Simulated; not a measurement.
# Cu2F4Ga2, r2SCAN: a self-consistent calculation at fixed positions

Program: an electronic-structure code (development build), plane waves with its own PAW datasets. The cell is a known structure type with other elements put in, then strained and with its atoms displaced. It was generated, and needn't be a real material.

## Input

Lengths are in Å, energies in eV and positions fractional. Keys for the starting density, mixing and convergence are left out.

```yaml
crystal:
  lattice:
    - [1.520342, 2.651037, 0.001263]
    - [-1.531536, 2.6575, 0.005624]
    - [-0.016571, 0.01511, 11.633035]
  atoms:
    - { symbol: Cu, position: [0.332812, 0.323917, 0.249169] }
    - { symbol: Cu, position: [0.671982, 0.659607, 0.745043] }
    - { symbol: F, position: [0.339543, 0.345937, 0.089175] }
    - { symbol: F, position: [0.667899, 0.664851, 0.584741] }
    - { symbol: F, position: [0.332948, 0.340035, 0.414183] }
    - { symbol: F, position: [0.671848, 0.66285, 0.9124] }
    - { symbol: Ga, position: [0.019797, 0.994439, 0.002597] }
    - { symbol: Ga, position: [0.998096, 0.991298, 0.496633] }
kpoints:
  mp_grid: { grid: [7, 7, 2], shift: [0.0, 0.5, 0.5] }
magnetization:
  spin_polarized: false
scf:
  occupations: { method: fermi_dirac, width: 0.1069 }
  lower_state_search: "off"
hamiltonian:
  pseudopotentials: { kind: paw }
  xc: r2scan
basis:
  ecutwfc: 500
```

## Result

- Free energy: -24075.0268 eV per cell, -3009.3784 eV per atom (its zero depends on the PAW datasets)
- Energy extrapolated to zero smearing: -24074.9559 eV per cell
- Valence electrons: 92
- k-points at the start of the run: 49
- Spin: not polarised

Electrons near each atom are the smooth valence density's integral over a sphere (radii in Å: Cu 1.40, F 0.96, Ga 1.40). The spheres may overlap, only waves up to 11 Å⁻¹ are summed, and the values aren't ionic charges.

| Atom | Electrons |
|---|---|
| Cu 1 | 18.69 |
| Cu 2 | 18.63 |
| F 3 | 6.86 |
| F 4 | 6.85 |
| F 5 | 6.85 |
| F 6 | 6.83 |
| Ga 7 | 12.47 |
| Ga 8 | 12.57 |

Long-wave Fourier components of the smooth valence density, as its integral over the cell times exp(-iG·r), in electrons:

| h k l | d, Å | Re | Im |
|---|---|---|---|
| 0 0 1 | 11.633 | -0.61 | -0.57 |
| 0 0 2 | 5.816 | -0.26 | -1.17 |
| 0 0 3 | 3.878 | 0.58 | -1.03 |
| 0 0 4 | 2.908 | 34.4 | 2.32 |
| 1 1 0 | 2.654 | -6.83 | -0.36 |
| 0 1 0 | 2.651 | -7.37 | 0.28 |
| 1 0 0 | 2.641 | -6.46 | -0.53 |
| 1 1 1 | 2.589 | 32.6 | -0.51 |
| 0 1 1 | 2.587 | -32.1 | -1.82 |
| 1 1 -1 | 2.586 | -31.7 | -0.89 |
| 0 1 -1 | 2.582 | 32.2 | 0.79 |
| 1 0 -1 | 2.576 | 32.6 | -1.65 |
| 1 0 1 | 2.575 | -32.4 | -1.15 |
| 1 1 2 | 2.417 | 25.0 | 0.53 |

This state isn't known to be the ground state.
